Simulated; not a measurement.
# Lu2ClP, a composed functional: a self-consistent calculation at fixed positions

Program: an electronic-structure code (development build), plane waves with its own PAW datasets. The cell is a known structure type with other elements put in, at an estimated volume, with no exact symmetry. It was generated, and needn't be a real material.

## Input

Lengths are in Å, energies in eV and positions fractional. Keys for the starting density, mixing and convergence are left out.

```yaml
crystal:
  lattice:
    - [4.0074261, 0.04898221, -0.02208657]
    - [-1.96129336, 3.5682488, 0.0912508]
    - [-2.02747777, 1.33203239, 7.11886568]
  atoms:
    - { symbol: Lu, position: [0.228676, 0.772634, 0.685712] }
    - { symbol: Lu, position: [0.771183, 0.236058, 0.307464] }
    - { symbol: Cl, position: [0.998015, 0.998608, 0.001198] }
    - { symbol: P, position: [0.504937, 0.495, 0.494989] }
kpoints:
  mp_grid: { grid: [5, 5, 3], shift: [0.5, 0.0, 0.0] }
magnetization:
  spin_polarized: false
scf:
  occupations: { method: fermi_dirac }
  lower_state_search: "off"
hamiltonian:
  pseudopotentials: { kind: paw }
  xc: { exchange: r2scan, correlation: pbe }
basis:
  ecutwfc: 500
```

## Result

- Free energy: -31331.8417 eV per cell, -7832.9604 eV per atom (its zero depends on the PAW datasets)
- Energy extrapolated to zero smearing: -31331.8144 eV per cell
- Valence electrons: 62
- k-points at the start of the run: 38
- Spin: not polarised

Electrons near each atom are the smooth valence density's integral over a sphere (radii in Å: Lu 1.40, Cl 1.28, P 1.39). The spheres may overlap, only waves up to 11 Å⁻¹ are summed, and the values aren't ionic charges.

| Atom | Electrons |
|---|---|
| Lu 1 | 22.82 |
| Lu 2 | 22.84 |
| Cl 3 | 6.21 |
| P 4 | 4.83 |

Long-wave Fourier components of the smooth valence density, as its integral over the cell times exp(-iG·r), in electrons:

| h k l | d, Å | Re | Im |
|---|---|---|---|
| 0 0 1 | 7.075 | -15.4 | -0.56 |
| 0 0 2 | 3.538 | -20.0 | -1.07 |
| 0 1 0 | 3.513 | 6.12 | -0.17 |
| 1 0 0 | 3.494 | 6.78 | 0.14 |
| 0 1 1 | 3.447 | -29.0 | 0.38 |
| 1 -1 -1 | 3.435 | 6.75 | 0.30 |
| 1 0 -1 | 3.342 | -28.9 | 0.68 |
| 1 -1 0 | 3.261 | -28.6 | -1.09 |
| 1 0 1 | 2.958 | 34.7 | 0.67 |
| 1 -1 -2 | 2.943 | 34.5 | -0.60 |
| 0 1 -1 | 2.913 | 34.6 | -1.39 |
| 0 1 2 | 2.804 | 21.7 | 0.13 |
| 1 0 -2 | 2.701 | 20.6 | -0.59 |
| 1 -1 1 | 2.643 | 20.3 | 0.97 |

This state isn't known to be the ground state.
